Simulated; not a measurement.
# Ag2Br2Cl2, a composed functional: a self-consistent calculation at fixed positions

Program: an electronic-structure code (development build), plane waves with its own PAW datasets. The cell is a known structure type with other elements put in, at an estimated volume. It was generated, and needn't be a real material.

## Input

Lengths are in Å, energies in eV and positions fractional. Keys for the starting density, mixing and convergence are left out.

```yaml
crystal:
  lattice:
    - [4.128108, 0.0, 0.0]
    - [0.0, 4.128108, 0.0]
    - [0.0, 0.0, 7.924475]
  atoms:
    - { symbol: Ag, position: [0.0, 0.5, 0.1789] }
    - { symbol: Ag, position: [0.5, 0.0, 0.8211] }
    - { symbol: Br, position: [0.0, 0.5, 0.6183] }
    - { symbol: Br, position: [0.5, 0.0, 0.3817] }
    - { symbol: Cl, position: [0.0, 0.0, 0.0] }
    - { symbol: Cl, position: [0.5, 0.5, 0.0] }
kpoints:
  mp_grid: { grid: [3, 3, 1], shift: [0, 0, 0] }
magnetization:
  spin_polarized: false
scf:
  occupations: { method: methfessel_paxton, width: 0.017 }
hamiltonian:
  pseudopotentials: { kind: paw }
  xc: { preset: r2scan0, exx: 0.32 }
basis:
  ecutwfc: 500
```

## Result

The hybrid ran on the mesh above. Its free energy and density were then corrected to a 4×4×3 mesh, by adding the change that an r2SCAN run showed between the two meshes.

- Free energy: -22955.7889 eV per cell, -3825.9648 eV per atom (its zero depends on the PAW datasets)
- Valence electrons: 66
- k-points at the start of the run: 3
- Spin: not polarised

Electrons near each atom are the smooth valence density's integral over a sphere (radii in Å: Ag 1.40, Br 1.40, Cl 1.28). The spheres may overlap, only waves up to 11 Å⁻¹ are summed, and the values aren't ionic charges.

| Atom | Electrons |
|---|---|
| Ag 1 | 17.98 |
| Ag 2 | 17.98 |
| Br 3 | 5.90 |
| Br 4 | 5.90 |
| Cl 5 | 6.31 |
| Cl 6 | 6.31 |

Long-wave Fourier components of the smooth valence density, as its integral over the cell times exp(-iG·r), in electrons:

| h k l | d, Å | Re | Im |
|---|---|---|---|
| 0 0 1 | 7.925 | 18.8 | 0.00 |
| 0 0 2 | 3.962 | -8.41 | 0.00 |
| 0 1 1 | 3.661 | 0.00 | 20.4 |
| 0 1 -1 | 3.661 | 0.00 | -20.4 |
| 1 0 1 | 3.661 | 0.00 | -20.4 |
| 1 0 -1 | 3.661 | 0.00 | 20.4 |
| 1 1 0 | 2.919 | -23.4 | 0.00 |
| 1 -1 0 | 2.919 | -23.4 | 0.00 |
| 0 1 2 | 2.859 | 0.00 | 24.2 |
| 0 1 -2 | 2.859 | 0.00 | -24.2 |
| 1 0 2 | 2.859 | 0.00 | -24.2 |
| 1 0 -2 | 2.859 | 0.00 | 24.2 |
| 1 1 1 | 2.739 | -0.82 | 0.00 |
| 1 1 -1 | 2.739 | -0.82 | 0.00 |

This state isn't known to be the ground state.
